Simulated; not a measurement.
# Hg2Nd2Cs2Se6, PBE: a self-consistent calculation at fixed positions

Program: an electronic-structure code (development build), plane waves with its own PAW datasets. The cell is strained, with displaced atoms. It was generated, and needn't be a real material.

## Input

Lengths are in Å, energies in eV and positions fractional. Keys for the starting density, mixing and convergence are left out.

```yaml
crystal:
  lattice:
    - [4.466657, 0.07006, 0.032652]
    - [2.105401, -8.245338, 0.136555]
    - [-0.084635, 0.17067, -11.272066]
  atoms:
    - { symbol: Hg, position: [0.438989, 0.088874, 0.752265] }
    - { symbol: Hg, position: [0.564348, 0.900861, 0.248961] }
    - { symbol: Nd, position: [0.016278, 0.992109, 0.99284] }
    - { symbol: Nd, position: [0.031483, 0.001086, 0.510278] }
    - { symbol: Cs, position: [0.764175, 0.531745, 0.740248] }
    - { symbol: Cs, position: [0.242456, 0.465396, 0.2413] }
    - { symbol: Se, position: [0.354992, 0.280736, 0.950608] }
    - { symbol: Se, position: [0.606627, 0.748531, 0.448935] }
    - { symbol: Se, position: [0.612367, 0.770785, 0.030151] }
    - { symbol: Se, position: [0.404964, 0.240194, 0.548962] }
    - { symbol: Se, position: [0.064758, 0.89646, 0.748037] }
    - { symbol: Se, position: [0.915152, 0.122155, 0.243326] }
kpoints:
  mp_grid: { grid: [4, 2, 2], shift: [0.5, 0.5, 0.0] }
magnetization:
  spin_polarized: false
scf:
  occupations: { method: fermi_dirac }
  lower_state_search: "off"
hamiltonian:
  pseudopotentials: { kind: paw }
  xc: pbe
basis:
  ecutwfc: 420
```

## Result

- Free energy: -86455.8404 eV per cell, -7204.6534 eV per atom (its zero depends on the PAW datasets)
- Energy extrapolated to zero smearing: -86455.1611 eV per cell
- Valence electrons: 182
- k-points at the start of the run: 8
- Spin: not polarised

Electrons near each atom are the smooth valence density's integral over a sphere (radii in Å: Hg 1.40, Nd 1.40, Cs 1.40, Se 1.40). The spheres may overlap, only waves up to 11 Å⁻¹ are summed, and the values aren't ionic charges.

| Atom | Electrons |
|---|---|
| Hg 1 | 18.61 |
| Hg 2 | 18.57 |
| Nd 3 | 11.44 |
| Nd 4 | 11.45 |
| Cs 5 | 6.68 |
| Cs 6 | 6.68 |
| Se 7 | 14.90 |
| Se 8 | 14.98 |
| Se 9 | 15.03 |
| Se 10 | 15.01 |
| Se 11 | 15.12 |
| Se 12 | 14.97 |

Long-wave Fourier components of the smooth valence density, as its integral over the cell times exp(-iG·r), in electrons:

| h k l | d, Å | Re | Im |
|---|---|---|---|
| 0 0 1 | 11.267 | 1.35 | 3.04 |
| 0 1 0 | 8.274 | 63.6 | 0.14 |
| 0 1 -1 | 6.767 | -15.2 | -1.62 |
| 0 1 1 | 6.576 | 13.3 | 2.48 |
| 0 0 2 | 5.634 | -5.83 | 0.21 |
| 0 1 -2 | 4.723 | -13.7 | 5.09 |
| 0 1 2 | 4.593 | -20.8 | -0.49 |
| 1 0 0 | 4.345 | -25.9 | -2.11 |
| 1 1 0 | 4.277 | -24.1 | -1.79 |
| 0 2 0 | 4.137 | -8.11 | 7.60 |
| 1 0 -1 | 4.064 | -20.6 | -2.74 |
| 1 0 1 | 4.044 | 26.0 | -0.40 |
| 1 1 -1 | 4.029 | 11.4 | 2.37 |
| 1 1 1 | 3.969 | -15.8 | 2.36 |

This state isn't known to be the ground state.
